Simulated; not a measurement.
# Zr2N2ClBr, a composed functional: a self-consistent calculation at fixed positions

Program: an electronic-structure code (development build), plane waves with its own PAW datasets. The cell is a crystal's, with a point defect. It was generated, and needn't be a real material.

## Input

Lengths are in Å, energies in eV and positions fractional. Keys for the starting density, mixing and convergence are left out.

```yaml
crystal:
  lattice:
    - [4.150316, -0.022323, 0.045334]
    - [-0.019421, 3.626077, -0.037853]
    - [0.095834, -0.091974, 8.768166]
  atoms:
    - { symbol: Zr, position: [0.934977, 0.470661, 0.085131] }
    - { symbol: Zr, position: [0.512855, 0.990288, 0.891292] }
    - { symbol: "N", position: [0.006805, 0.957295, 0.973636] }
    - { symbol: "N", position: [0.472472, 0.520666, 0.038426] }
    - { symbol: Cl, position: [0.001012, 0.039279, 0.367111] }
    - { symbol: Br, position: [0.492313, 0.49124, 0.644447] }
kpoints:
  mp_grid: { grid: [4, 5, 2], shift: [0.5, 0.0, 0.0] }
magnetization:
  spin_polarized: false
scf:
  occupations: { method: fermi_dirac }
  lower_state_search: "off"
hamiltonian:
  pseudopotentials: { kind: paw }
  xc: { exchange: r2scan, correlation: pbesol }
total_charge: -2
basis:
  ecutwfc: 500
```

## Result

- Free energy: -13055.3363 eV per cell, -2175.8894 eV per atom (its zero depends on the PAW datasets)
- Energy extrapolated to zero smearing: -13055.2699 eV per cell
- Valence electrons: 50
- k-points at the start of the run: 20
- Spin: not polarised

Electrons near each atom are the smooth valence density's integral over a sphere (radii in Å: Zr 1.40, N 1.02, Cl 1.28, Br 1.40). The spheres may overlap, only waves up to 11 Å⁻¹ are summed, and the values aren't ionic charges.

| Atom | Electrons |
|---|---|
| Zr 1 | 10.73 |
| Zr 2 | 10.43 |
| N 3 | 5.16 |
| N 4 | 5.13 |
| Cl 5 | 6.32 |
| Br 6 | 6.30 |

Long-wave Fourier components of the smooth valence density, as its integral over the cell times exp(-iG·r), in electrons:

| h k l | d, Å | Re | Im |
|---|---|---|---|
| 0 0 1 | 8.765 | 19.0 | 1.14 |
| 0 0 2 | 4.383 | 12.2 | 0.90 |
| 1 0 0 | 4.149 | -0.04 | 2.68 |
| 1 0 1 | 3.782 | 0.68 | -10.7 |
| 1 0 -1 | 3.719 | -1.41 | 15.2 |
| 0 1 0 | 3.625 | 0.42 | -0.60 |
| 0 1 -1 | 3.375 | 0.43 | -1.80 |
| 0 1 1 | 3.326 | -2.57 | 4.84 |
| 1 0 2 | 3.046 | 3.35 | -0.70 |
| 1 0 -2 | 2.981 | 0.88 | 2.07 |
| 0 0 3 | 2.922 | 8.25 | -2.24 |
| 0 1 -2 | 2.822 | -0.45 | -17.6 |
| 0 1 2 | 2.765 | -1.69 | 18.9 |
| 1 -1 0 | 2.744 | 1.17 | 0.24 |

This state isn't known to be the ground state.
